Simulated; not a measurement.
# LuBi2Pt4Br, a composed functional: a self-consistent calculation at fixed positions

Program: an electronic-structure code (development build), plane waves with its own PAW datasets. The cell is a known structure type with other elements put in, at an estimated volume. It was generated, and needn't be a real material.

## Input

Lengths are in Å, energies in eV and positions fractional. Keys for the starting density, mixing and convergence are left out.

```yaml
crystal:
  lattice:
    - [4.080657, 0.0, 0.0]
    - [0.0, 4.080657, 0.0]
    - [0.0, 0.0, 9.689542]
  atoms:
    - { symbol: Lu, position: [0.0, 0.0, 0.0] }
    - { symbol: Bi, position: [0.5, 0.5, 0.7293] }
    - { symbol: Bi, position: [0.5, 0.5, 0.2707] }
    - { symbol: Pt, position: [0.5, 0.0, 0.854] }
    - { symbol: Pt, position: [0.0, 0.5, 0.854] }
    - { symbol: Pt, position: [0.5, 0.0, 0.146] }
    - { symbol: Pt, position: [0.0, 0.5, 0.146] }
    - { symbol: Br, position: [0.0, 0.0, 0.5] }
kpoints:
  mp_grid: { grid: [5, 5, 2], shift: [0.0, 0.0, 0.0] }
magnetization:
  spin_polarized: false
scf:
  occupations: { method: fermi_dirac, width: 0.0333 }
  lower_state_search: "off"
hamiltonian:
  pseudopotentials: { kind: paw }
  xc: { exchange: pbe, correlation: lda }
basis:
  ecutwfc: 420
```

## Result

- Free energy: -93074.8801 eV per cell, -11634.3600 eV per atom (its zero depends on the PAW datasets)
- Energy extrapolated to zero smearing: -93074.8669 eV per cell
- Valence electrons: 134
- k-points at the start of the run: 12
- Spin: not polarised

Electrons near each atom are the smooth valence density's integral over a sphere (radii in Å: Lu 1.40, Bi 1.40, Pt 1.40, Br 1.40). The spheres may overlap, only waves up to 11 Å⁻¹ are summed, and the values aren't ionic charges.

| Atom | Electrons |
|---|---|
| Lu 1 | 24.22 |
| Bi 2 | 13.65 |
| Bi 3 | 13.65 |
| Pt 4 | 17.75 |
| Pt 5 | 17.75 |
| Pt 6 | 17.75 |
| Pt 7 | 17.75 |
| Br 8 | 6.06 |

Long-wave Fourier components of the smooth valence density, as its integral over the cell times exp(-iG·r), in electrons:

| h k l | d, Å | Re | Im |
|---|---|---|---|
| 0 0 1 | 9.690 | 55.3 | 0.00 |
| 0 0 2 | 4.845 | -10.8 | 0.00 |
| 0 1 0 | 4.081 | 4.01 | 0.00 |
| 1 0 0 | 4.081 | 4.01 | 0.00 |
| 0 1 1 | 3.761 | 17.8 | 0.00 |
| 0 1 -1 | 3.761 | 17.8 | 0.00 |
| 1 0 1 | 3.761 | 17.8 | 0.00 |
| 1 0 -1 | 3.761 | 17.8 | 0.00 |
| 0 0 3 | 3.230 | -22.0 | 0.00 |
| 0 1 2 | 3.121 | 36.7 | 0.00 |
| 0 1 -2 | 3.121 | 36.7 | 0.00 |
| 1 0 2 | 3.121 | 36.7 | 0.00 |
| 1 0 -2 | 3.121 | 36.7 | 0.00 |
| 1 1 0 | 2.885 | -7.37 | 0.00 |

This state isn't known to be the ground state.
